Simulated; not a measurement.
# Ni2LaSi2, a composed functional: a self-consistent calculation at fixed positions

Program: an electronic-structure code (development build), plane waves with its own PAW datasets. The cell is strained, with displaced atoms. It was generated, and needn't be a real material.

## Input

Lengths are in Å, energies in eV and positions fractional. Keys for the starting density, mixing and convergence are left out.

```yaml
crystal:
  lattice:
    - [-0.040053, 4.130285, 0.085603]
    - [4.164182, -0.040053, -0.004022]
    - [2.066818, 1.943948, -4.856846]
  atoms:
    - { symbol: Ni, position: [0.77319, 0.210983, 0.470834], spin: 2.0 }
    - { symbol: Ni, position: [0.248124, 0.767508, 0.46301], spin: 2.0 }
    - { symbol: La, position: [0.98236, 0.017128, 0.978547] }
    - { symbol: Si, position: [0.354376, 0.339336, 0.319785] }
    - { symbol: Si, position: [0.60691, 0.567872, 0.773988] }
kpoints:
  mp_grid: { grid: [3, 3, 2], shift: [0, 0, 0] }
magnetization:
  spin_polarized: true
scf:
  occupations: { method: fermi_dirac }
hamiltonian:
  pseudopotentials: { kind: paw }
  xc:
    exchange: pbe
    correlation: pbe
    exx: { coeff: 0.154, omega: 0.215 }
basis:
  ecutwfc: 420
```

## Result

The hybrid ran on the mesh above. Its free energy and density were then corrected to a 5×5×4 mesh, by adding the change that a PBE run showed between the two meshes.

- Free energy: -19204.8083 eV per cell, -3840.9617 eV per atom (its zero depends on the PAW datasets)
- Valence electrons: 55
- k-points at the start of the run: 10
- Spin: collinear, with every site's spin moment under 0.01 μB

Electrons near each atom are the smooth valence density's integral over a sphere (radii in Å: Ni 1.38, La 1.40, Si 1.40). The spheres may overlap, only waves up to 11 Å⁻¹ are summed, and the values aren't ionic charges.

| Atom | Electrons |
|---|---|
| Ni 1 | 17.94 |
| Ni 2 | 17.93 |
| La 3 | 8.25 |
| Si 4 | 3.88 |
| Si 5 | 3.33 |

Long-wave Fourier components of the smooth valence density, as its integral over the cell times exp(-iG·r), in electrons:

| h k l | d, Å | Re | Im |
|---|---|---|---|
| 0 0 1 | 4.894 | -25.0 | -5.47 |
| 1 0 0 | 3.861 | 5.47 | 0.17 |
| 0 1 1 | 3.833 | -0.75 | -1.11 |
| 0 1 0 | 3.830 | 8.32 | -1.08 |
| 1 0 1 | 3.748 | 0.18 | 1.31 |
| 1 -1 0 | 2.960 | -20.3 | 3.99 |
| 1 1 1 | 2.903 | -20.7 | -4.83 |
| 1 0 -1 | 2.613 | 2.67 | 0.72 |
| 0 1 2 | 2.570 | 6.79 | 1.62 |
| 1 -1 -1 | 2.568 | 25.6 | -8.00 |
| 0 1 -1 | 2.567 | -1.44 | 0.53 |
| 1 1 0 | 2.529 | 27.6 | 0.07 |
| 1 0 2 | 2.510 | 6.34 | 1.64 |
| 1 -1 1 | 2.499 | 26.1 | 2.68 |

This state isn't known to be the ground state.
